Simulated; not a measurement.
# H3Ti2Fe2, PBE: a self-consistent calculation at fixed positions

Program: an electronic-structure code (development build), plane waves with its own PAW datasets. The cell is a crystal's, with a point defect. It was generated, and needn't be a real material.

## Input

Lengths are in Å, energies in eV and positions fractional. Keys for the starting density, mixing and convergence are left out.

```yaml
crystal:
  lattice:
    - [4.693258, 0.009078, -0.023656]
    - [-0.565696, 4.591299, 0.010246]
    - [-0.014245, 0.00447, 2.723529]
  atoms:
    - { symbol: H, position: [0.987304, 0.006393, 0.992333] }
    - { symbol: Ti, position: [0.286221, 0.260636, 0.543848] }
    - { symbol: Ti, position: [0.764902, 0.739926, 0.510611] }
    - { symbol: H, position: [0.014747, 0.492214, 0.448047] }
    - { symbol: H, position: [0.5179, 0.494076, 0.96355] }
    - { symbol: Fe, position: [0.232342, 0.730353, 0.061344] }
    - { symbol: Fe, position: [0.827318, 0.269407, 0.013118] }
kpoints:
  mp_grid: { grid: [4, 4, 7], shift: [0.5, 0.5, 0.5] }
magnetization:
  spin_polarized: false
scf:
  occupations: { method: methfessel_paxton, width: 0.0131 }
  lower_state_search: "off"
hamiltonian:
  pseudopotentials: { kind: paw }
  xc: pbe
basis:
  ecutwfc: 420
```

## Result

- Free energy: -14008.6497 eV per cell, -2001.2357 eV per atom (its zero depends on the PAW datasets)
- Energy extrapolated to zero smearing: -14008.6497 eV per cell
- Valence electrons: 59
- k-points at the start of the run: 56
- Spin: not polarised

Electrons near each atom are the smooth valence density's integral over a sphere (radii in Å: H 0.66, Ti 1.40, Fe 1.40). The spheres may overlap, only waves up to 11 Å⁻¹ are summed, and the values aren't ionic charges.

| Atom | Electrons |
|---|---|
| H 1 | 0.79 |
| Ti 2 | 11.32 |
| Ti 3 | 11.32 |
| H 4 | 0.79 |
| H 5 | 0.74 |
| Fe 6 | 16.12 |
| Fe 7 | 16.35 |

Long-wave Fourier components of the smooth valence density, as its integral over the cell times exp(-iG·r), in electrons:

| h k l | d, Å | Re | Im |
|---|---|---|---|
| 1 0 0 | 4.659 | 7.54 | -1.22 |
| 0 1 0 | 4.592 | -5.41 | -0.11 |
| 1 -1 0 | 3.487 | -7.24 | 2.12 |
| 1 1 0 | 3.090 | 6.91 | -1.52 |
| 0 0 1 | 2.723 | 8.23 | -2.70 |
| 1 0 -1 | 2.361 | 7.59 | 0.84 |
| 0 1 1 | 2.346 | 2.98 | -0.44 |
| 1 0 1 | 2.341 | 3.94 | -1.92 |
| 0 1 -1 | 2.339 | -5.05 | -1.40 |
| 2 0 0 | 2.329 | -24.1 | 9.34 |
| 0 2 0 | 2.296 | -28.2 | 0.04 |
| 2 -1 0 | 2.186 | -8.76 | 3.60 |
| 1 -2 0 | 2.166 | -1.24 | 0.41 |
| 1 -1 -1 | 2.157 | -26.1 | -1.27 |

This state isn't known to be the ground state.
